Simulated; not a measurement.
# YBiNi, HSE06: a self-consistent calculation at fixed positions

Program: an electronic-structure code (development build), plane waves with its own PAW datasets. The cell is a known structure type with other elements put in, at an estimated volume. It was generated, and needn't be a real material.

## Input

Lengths are in Å, energies in eV and positions fractional. Keys for the starting density, mixing and convergence are left out.

```yaml
crystal:
  lattice:
    - [0.0, 3.1923287, 3.1923287]
    - [3.1923287, 0.0, 3.1923287]
    - [3.1923287, 3.1923287, 0.0]
  atoms:
    - { symbol: "Y", position: [0.5, 0.5, 0.5], spin: 0.0 }
    - { symbol: Bi, position: [0.0, 0.0, 0.0], spin: 0.0 }
    - { symbol: Ni, position: [0.25, 0.25, 0.25], spin: 2.0 }
kpoints:
  mp_grid: { grid: [3, 3, 3], shift: [0, 0, 0] }
magnetization:
  spin_polarized: true
scf:
  occupations: { method: fermi_dirac }
hamiltonian:
  pseudopotentials: { kind: paw }
  xc: hse06
basis:
  ecutwfc: 420
```

## Result

The hybrid ran on the mesh above. Its free energy and density were then corrected to a 5×5×5 mesh, by adding the change that a PBE run showed between the two meshes.

- Free energy: -22091.5753 eV per cell, -7363.8584 eV per atom (its zero depends on the PAW datasets)
- Valence electrons: 44
- k-points at the start of the run: 4
- Spin: collinear, with every site's spin moment under 0.01 μB

Electrons near each atom are the smooth valence density's integral over a sphere (radii in Å: Y 1.40, Bi 1.40, Ni 1.38). The spheres may overlap, only waves up to 11 Å⁻¹ are summed, and the values aren't ionic charges.

| Atom | Electrons |
|---|---|
| Y 1 | 8.95 |
| Bi 2 | 13.08 |
| Ni 3 | 17.84 |

Long-wave Fourier components of the smooth valence density, as its integral over the cell times exp(-iG·r), in electrons:

| h k l | d, Å | Re | Im |
|---|---|---|---|
| 0 1 0 | 3.686 | 3.18 | -15.0 |
| 1 0 0 | 3.686 | 3.18 | -15.0 |
| 0 0 1 | 3.686 | 3.18 | -15.0 |
| 1 1 1 | 3.686 | 3.18 | 15.0 |
| 0 1 1 | 3.192 | -0.08 | 0.00 |
| 1 0 1 | 3.192 | -0.08 | 0.00 |
| 1 1 0 | 3.192 | -0.08 | 0.00 |
| 1 -1 0 | 2.257 | 20.4 | 0.00 |
| 0 1 -1 | 2.257 | 20.4 | 0.00 |
| 1 0 -1 | 2.257 | 20.4 | 0.00 |
| 1 2 1 | 2.257 | 20.4 | 0.00 |
| 2 1 1 | 2.257 | 20.4 | 0.00 |
| 1 1 2 | 2.257 | 20.4 | 0.00 |
| 1 2 0 | 1.925 | 1.39 | 10.1 |

This state isn't known to be the ground state.
